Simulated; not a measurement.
# Tb2Cl2O4H4, PBE: a self-consistent calculation at fixed positions

Program: an electronic-structure code (development build), plane waves with its own PAW datasets. The cell is strained, with displaced atoms. It was generated, and needn't be a real material.

## Input

Lengths are in Å, energies in eV and positions fractional. Keys for the starting density, mixing and convergence are left out.

```yaml
crystal:
  lattice:
    - [6.290443, -0.010651, 0.020307]
    - [-0.006421, 3.782849, -0.000229]
    - [-2.339306, 0.003611, 6.387751]
  atoms:
    - { symbol: Tb, position: [0.31628, 0.248371, 0.127858] }
    - { symbol: Tb, position: [0.699687, 0.741596, 0.879953] }
    - { symbol: Cl, position: [0.23286, 0.741114, 0.445869] }
    - { symbol: Cl, position: [0.758318, 0.245353, 0.572961] }
    - { symbol: O, position: [0.106976, 0.773926, 0.919492] }
    - { symbol: O, position: [0.907938, 0.238733, 0.091589] }
    - { symbol: H, position: [0.11783, 0.744466, 0.787931] }
    - { symbol: H, position: [0.857682, 0.246045, 0.226385] }
    - { symbol: O, position: [0.546658, 0.747667, 0.151205] }
    - { symbol: O, position: [0.450849, 0.225715, 0.830336] }
    - { symbol: H, position: [0.694424, 0.743362, 0.317478] }
    - { symbol: H, position: [0.321552, 0.230472, 0.695946] }
kpoints:
  mp_grid: { grid: [3, 5, 3], shift: [0.0, 0.5, 0.5] }
magnetization:
  spin_polarized: false
scf:
  occupations: { method: fermi_dirac }
  lower_state_search: "off"
hamiltonian:
  pseudopotentials: { kind: paw }
  xc: pbe
basis:
  ecutwfc: 420
```

## Result

- Free energy: -24381.3375 eV per cell, -2031.7781 eV per atom (its zero depends on the PAW datasets)
- Energy extrapolated to zero smearing: -24380.5295 eV per cell
- Valence electrons: 80
- k-points at the start of the run: 23
- Spin: not polarised

Electrons near each atom are the smooth valence density's integral over a sphere (radii in Å: Tb 1.40, Cl 1.28, O 0.95, H 0.66). The spheres may overlap, only waves up to 11 Å⁻¹ are summed, and the values aren't ionic charges.

| Atom | Electrons |
|---|---|
| Tb 1 | 16.70 |
| Tb 2 | 16.71 |
| Cl 3 | 6.20 |
| Cl 4 | 6.21 |
| O 5 | 5.87 |
| O 6 | 5.73 |
| H 7 | 1.17 |
| H 8 | 0.83 |
| O 9 | 5.70 |
| O 10 | 5.82 |
| H 11 | 0.63 |
| H 12 | 0.98 |

Long-wave Fourier components of the smooth valence density, as its integral over the cell times exp(-iG·r), in electrons:

| h k l | d, Å | Re | Im |
|---|---|---|---|
| 0 0 1 | 6.395 | 27.8 | 0.13 |
| 1 0 0 | 5.914 | -11.7 | 0.16 |
| 1 0 -1 | 5.344 | 10.1 | 0.32 |
| 0 1 0 | 3.783 | 1.18 | 0.00 |
| 1 0 1 | 3.751 | -18.8 | 0.86 |
| 1 0 -2 | 3.327 | 17.9 | -1.12 |
| 0 1 -1 | 3.256 | 12.0 | 0.37 |
| 0 1 1 | 3.256 | -10.2 | 1.39 |
| 0 0 2 | 3.198 | 4.38 | -1.22 |
| 1 -1 0 | 3.191 | 12.7 | -2.10 |
| 1 1 0 | 3.182 | -12.0 | 0.20 |
| 2 0 -1 | 3.119 | -10.2 | 2.12 |
| 1 -1 -1 | 3.092 | 12.3 | -0.35 |
| 1 1 -1 | 3.083 | -12.9 | -1.09 |

This state isn't known to be the ground state.
